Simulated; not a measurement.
# Tb2Ge4Co4, PBE: a self-consistent calculation at fixed positions

Program: an electronic-structure code (development build), plane waves with its own PAW datasets. The cell matches entry 1006158 of the Crystallography Open Database, at 1.011 times its volume per atom.

## Input

Lengths are in Å, energies in eV and positions fractional. Keys for the starting density, mixing and convergence are left out.

```yaml
crystal:
  lattice:
    - [-3.99668741, 3.99668741, 10.12345594]
    - [1.99834371, -1.99834371, 5.06172797]
    - [1.99834371, 1.99834371, -5.06172797]
  atoms:
    - { symbol: Tb, position: [0.0, 0.0, 0.0] }
    - { symbol: Tb, position: [0.5, 0.0, 0.0] }
    - { symbol: Ge, position: [0.1864, 0.3728, 0.0] }
    - { symbol: Ge, position: [0.6864, 0.3728, 0.0] }
    - { symbol: Ge, position: [0.3136, 0.6272, 0.0] }
    - { symbol: Ge, position: [0.8136, 0.6272, 0.0] }
    - { symbol: Co, position: [0.375, 0.25, 0.5] }
    - { symbol: Co, position: [0.875, 0.25, 0.5] }
    - { symbol: Co, position: [0.125, 0.75, 0.5] }
    - { symbol: Co, position: [0.625, 0.75, 0.5] }
kpoints:
  mp_grid: { grid: [3, 5, 6], shift: [0.0, 0.0, 0.0] }
magnetization:
  spin_polarized: true
scf:
  occupations: { method: fermi_dirac }
hamiltonian:
  pseudopotentials: { kind: paw }
  xc: pbe
basis:
  ecutwfc: 420
```

## Result

- Free energy: -57578.0990 eV per cell, -5757.8099 eV per atom (its zero depends on the PAW datasets)
- Energy extrapolated to zero smearing: -57577.8292 eV per cell
- Valence electrons: 162
- k-points at the start of the run: 46
- Spin: collinear
- Total spin moment of the cell: about 12.2 μB

Electrons near each atom are the smooth valence density's integral over a sphere (radii in Å: Tb 1.40, Ge 1.40, Co 1.39). The spheres may overlap, only waves up to 11 Å⁻¹ are summed, and the values aren't ionic charges. The spin moments are the program's own, from other spheres that don't overlap.

| Atom | Electrons | Spin moment, μB |
|---|---|---|
| Tb 1 | 16.76 | 5.86 |
| Tb 2 | 16.76 | 5.86 |
| Ge 3 | 13.39 | -0.01 |
| Ge 4 | 13.39 | -0.01 |
| Ge 5 | 13.39 | -0.01 |
| Ge 6 | 13.39 | -0.01 |
| Co 7 | 16.87 | 0.12 |
| Co 8 | 16.87 | 0.12 |
| Co 9 | 16.87 | 0.12 |
| Co 10 | 16.87 | 0.12 |

Long-wave Fourier components of the smooth valence density, as its integral over the cell times exp(-iG·r), in electrons:

| h k l | d, Å | Re | Im |
|---|---|---|---|
| 2 1 -1 | 5.062 | -31.2 | 0.00 |
| 0 1 0 | 3.717 | -3.44 | 0.00 |
| 2 0 -1 | 3.717 | -3.44 | 0.00 |
| 0 1 -1 | 3.717 | -3.44 | 0.00 |
| 2 0 0 | 3.717 | -3.44 | 0.00 |
| 0 0 1 | 2.826 | 10.3 | 0.00 |
| 2 -1 0 | 2.826 | 10.3 | 0.00 |
| 4 1 -2 | 2.578 | 46.1 | 0.00 |
| 2 2 -1 | 2.578 | 46.1 | 0.00 |
| 2 2 -2 | 2.578 | 46.1 | 0.00 |
| 4 1 -1 | 2.578 | 46.1 | 0.00 |
| 4 2 -2 | 2.531 | 30.4 | 0.00 |
| 0 2 -1 | 2.467 | 63.3 | 0.00 |
| 2 1 -2 | 2.467 | 63.3 | 0.00 |

This state isn't known to be the ground state. An open f shell has many self-consistent states, and a run often ends in a higher one.
